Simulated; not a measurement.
# Fe2As2S2, PBE with spin-orbit coupling: a self-consistent calculation at fixed positions

Program: an electronic-structure code (development build), plane waves with its own PAW datasets. The cell is a known structure type with other elements put in, at an estimated volume. It was generated, and needn't be a real material.

## Input

Lengths are in Å, energies in eV and positions fractional. Keys for the starting density, mixing and convergence are left out.

```yaml
crystal:
  lattice:
    - [4.649071, 0.0, 0.0]
    - [0.0, 5.587662, 0.0]
    - [-0.01188, 0.0, 3.40225]
  atoms:
    - { symbol: Fe, position: [0.24824, 0.0, 0.2448], spin: 4, spin_axis: [-0.00349, 0.0, 0.99999] }
    - { symbol: Fe, position: [0.75176, 0.5, 0.7552], spin: -4, spin_axis: [-0.00349, 0.0, 0.99999] }
    - { symbol: As, position: [0.04766, 0.37149, 0.25547] }
    - { symbol: As, position: [0.95234, 0.87149, 0.74453] }
    - { symbol: S, position: [0.44104, 0.62236, 0.24239] }
    - { symbol: S, position: [0.55896, 0.12236, 0.75761] }
kpoints:
  mp_grid: { grid: [4, 3, 5], shift: [0.0, 0.5, 0.0] }
magnetization:
  noncollinear: true
  spin_orbit: true
scf:
  occupations: { method: fermi_dirac }
hamiltonian:
  pseudopotentials: { kind: paw_fr }
  xc: pbe
basis:
  ecutwfc: 420
```

## Result

- Free energy: -20479.9563 eV per cell, -3413.3261 eV per atom (its zero depends on the PAW datasets)
- Energy extrapolated to zero smearing: -20479.9088 eV per cell
- Valence electrons: 74
- k-points at the start of the run: 33
- Spin: spinor wavefunctions
- Total spin moment of the cell: about (0.0, 0.0, 0.0) μB

Electrons near each atom are the smooth valence density's integral over a sphere (radii in Å: Fe 1.40, As 1.40, S 1.32). The spheres may overlap, only waves up to 11 Å⁻¹ are summed, and the values aren't ionic charges. The spin moments are the program's own, under a smooth weight round each atom that overlaps its neighbours', so an atom can show some of a neighbour's spin and they needn't add up to the total.

| Atom | Electrons | Spin moment (x, y, z), μB |
|---|---|---|
| Fe 1 | 16.35 | 0.00, 0.00, 0.91 |
| Fe 2 | 16.35 | 0.00, 0.00, -0.91 |
| As 3 | 14.42 | 0.00, 0.00, -0.02 |
| As 4 | 14.42 | 0.00, 0.00, 0.02 |
| S 5 | 5.52 | 0.00, 0.00, -0.04 |
| S 6 | 5.52 | 0.00, 0.00, 0.04 |

Long-wave Fourier components of the smooth valence density, as the integral over the cell of the density times exp(-iG·r), in electrons:

| h k l | d, Å | Re | Im |
|---|---|---|---|
| 1 0 0 | 4.649 | 16.2 | 0.00 |
| 1 1 0 | 3.574 | -3.09 | -18.8 |
| 1 -1 0 | 3.574 | 3.09 | -18.8 |
| 0 0 1 | 3.402 | 0.37 | 0.00 |
| 0 1 1 | 2.906 | -10.8 | -5.52 |
| 0 1 -1 | 2.906 | 10.8 | 5.52 |
| 0 2 0 | 2.794 | 21.2 | 14.5 |
| 1 0 -1 | 2.750 | 28.1 | 0.00 |
| 1 0 1 | 2.741 | -29.7 | 0.00 |
| 1 1 -1 | 2.467 | 14.3 | -9.62 |
| 1 -1 -1 | 2.467 | -14.3 | -9.62 |
| 1 1 1 | 2.461 | -14.0 | 8.13 |
| 1 -1 1 | 2.461 | 14.0 | 8.13 |
| 1 2 0 | 2.395 | -0.54 | 19.1 |

This state isn't known to be the ground state.
